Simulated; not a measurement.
# Se2K2Cu2, PBE: a self-consistent calculation at fixed positions

Program: an electronic-structure code (development build), plane waves with its own PAW datasets. The cell matches entry 7221372 of the Crystallography Open Database, at 0.999 times its volume per atom.

## Input

Lengths are in Å, energies in eV and positions fractional. Keys for the starting density, mixing and convergence are left out.

```yaml
crystal:
  lattice:
    - [4.17905243, 0.0, 0.0]
    - [-2.08952622, 3.61916938, 0.0]
    - [0.0, 0.0, 9.53783737]
  atoms:
    - { symbol: Se, position: [0.3333, 0.6667, 0.25] }
    - { symbol: Se, position: [0.6666, 0.3333, 0.75] }
    - { symbol: K, position: [0.0, 0.0, 0.0] }
    - { symbol: K, position: [0.0, 0.0, 0.5] }
    - { symbol: Cu, position: [0.3333, 0.6667, 0.75] }
    - { symbol: Cu, position: [0.6666, 0.3333, 0.25] }
kpoints:
  mp_grid: { grid: [5, 5, 2], shift: [0.0, 0.0, 0.5] }
magnetization:
  spin_polarized: false
scf:
  occupations: { method: fermi_dirac, width: 0.0173 }
  lower_state_search: "off"
hamiltonian:
  pseudopotentials: { kind: paw }
  xc: pbe
basis:
  ecutwfc: 420
```

## Result

- Free energy: -27268.1274 eV per cell, -4544.6879 eV per atom (its zero depends on the PAW datasets)
- Energy extrapolated to zero smearing: -27268.1274 eV per cell
- Valence electrons: 88
- k-points at the start of the run: 9
- Spin: not polarised

Electrons near each atom are the smooth valence density's integral over a sphere (radii in Å: Se 1.40, K 1.40, Cu 1.40). The spheres may overlap, only waves up to 11 Å⁻¹ are summed, and the values aren't ionic charges.

| Atom | Electrons |
|---|---|
| Se 1 | 15.13 |
| Se 2 | 15.13 |
| K 3 | 7.83 |
| K 4 | 7.83 |
| Cu 5 | 18.55 |
| Cu 6 | 18.55 |

Long-wave Fourier components of the smooth valence density, as its integral over the cell times exp(-iG·r), in electrons:

| h k l | d, Å | Re | Im |
|---|---|---|---|
| 0 0 2 | 4.769 | -47.5 | 0.00 |
| 0 1 0 | 3.619 | -16.1 | 0.00 |
| 1 0 0 | 3.619 | -16.1 | -0.01 |
| 1 -1 0 | 3.619 | -16.1 | -0.01 |
| 0 1 1 | 3.384 | -6.17 | 0.00 |
| 0 1 -1 | 3.384 | 6.17 | 0.00 |
| 1 0 1 | 3.384 | 6.17 | 0.00 |
| 1 0 -1 | 3.384 | -6.17 | 0.00 |
| 1 -1 1 | 3.384 | -6.17 | 0.00 |
| 1 -1 -1 | 3.384 | 6.17 | 0.00 |
| 0 1 2 | 2.883 | 34.6 | 0.00 |
| 0 1 -2 | 2.883 | 34.6 | 0.00 |
| 1 0 2 | 2.883 | 34.6 | 0.01 |
| 1 0 -2 | 2.883 | 34.6 | 0.01 |

This state isn't known to be the ground state.
